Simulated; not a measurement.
# Co2O2, BLYP +U: a self-consistent calculation at fixed positions

Program: an electronic-structure code (development build), plane waves with its own PAW datasets. The cell is a known structure type with other elements put in, at an estimated volume. It was generated, and needn't be a real material.

## Input

Lengths are in Å, energies in eV and positions fractional. Keys for the starting density, mixing and convergence are left out.

```yaml
crystal:
  lattice:
    - [3.667098, 5.732636, 0.0]
    - [3.667098, -5.732636, 0.0]
    - [0.0, 0.0, 3.406227]
  atoms:
    - { symbol: Co, position: [0.0, 0.0, 0.0], spin: 3.0 }
    - { symbol: Co, position: [0.5, 0.5, 0.0], spin: -3.0 }
    - { symbol: O, position: [0.25, 0.25, 0.0], spin: 0.0 }
    - { symbol: O, position: [0.75, 0.75, 0.0], spin: 0.0 }
kpoints:
  mp_grid: { grid: [3, 3, 5], shift: [0.0, 0.0, 0.0] }
magnetization:
  spin_polarized: true
scf:
  occupations: { method: fermi_dirac }
hamiltonian:
  pseudopotentials: { kind: paw }
  xc: blyp
  hubbard: { projectors: atomic, sites: [{ species: Co, l: d, u_eff: 6.23 }] }
basis:
  ecutwfc: 420
```

## Result

- Free energy: -11400.0075 eV per cell, -2850.0019 eV per atom (its zero depends on the PAW datasets)
- Energy extrapolated to zero smearing: -11400.0075 eV per cell
- Valence electrons: 46
- k-points at the start of the run: 12
- Spin: collinear
- Total spin moment of the cell: about 0.0 μB

Electrons near each atom are the smooth valence density's integral over a sphere (radii in Å: Co 1.39, O 0.95). The spheres may overlap, only waves up to 11 Å⁻¹ are summed, and the values aren't ionic charges. The spin moments are the program's own, from other spheres that don't overlap.

| Atom | Electrons | Spin moment, μB |
|---|---|---|
| Co 1 | 16.47 | 2.39 |
| Co 2 | 16.47 | -2.39 |
| O 3 | 5.63 | 0.00 |
| O 4 | 5.63 | 0.00 |

Long-wave Fourier components of the smooth valence density, as its integral over the cell times exp(-iG·r), in electrons:

| h k l | d, Å | Re | Im |
|---|---|---|---|
| 1 -1 0 | 5.733 | 41.8 | 0.00 |
| 1 1 0 | 3.667 | 16.5 | 0.00 |
| 0 0 1 | 3.406 | 35.8 | 0.00 |
| 0 2 0 | 3.089 | 15.8 | 0.00 |
| 2 0 0 | 3.089 | 15.8 | 0.00 |
| 1 -1 1 | 2.928 | 33.2 | 0.00 |
| 1 -1 -1 | 2.928 | 33.2 | 0.00 |
| 2 -2 0 | 2.866 | 32.9 | 0.00 |
| 1 1 1 | 2.496 | 14.7 | 0.00 |
| 1 1 -1 | 2.496 | 14.7 | 0.00 |
| 0 2 1 | 2.288 | 14.1 | 0.00 |
| 0 2 -1 | 2.288 | 14.1 | 0.00 |
| 2 0 1 | 2.288 | 14.1 | 0.00 |
| 2 0 -1 | 2.288 | 14.1 | 0.00 |

This state isn't known to be the ground state.
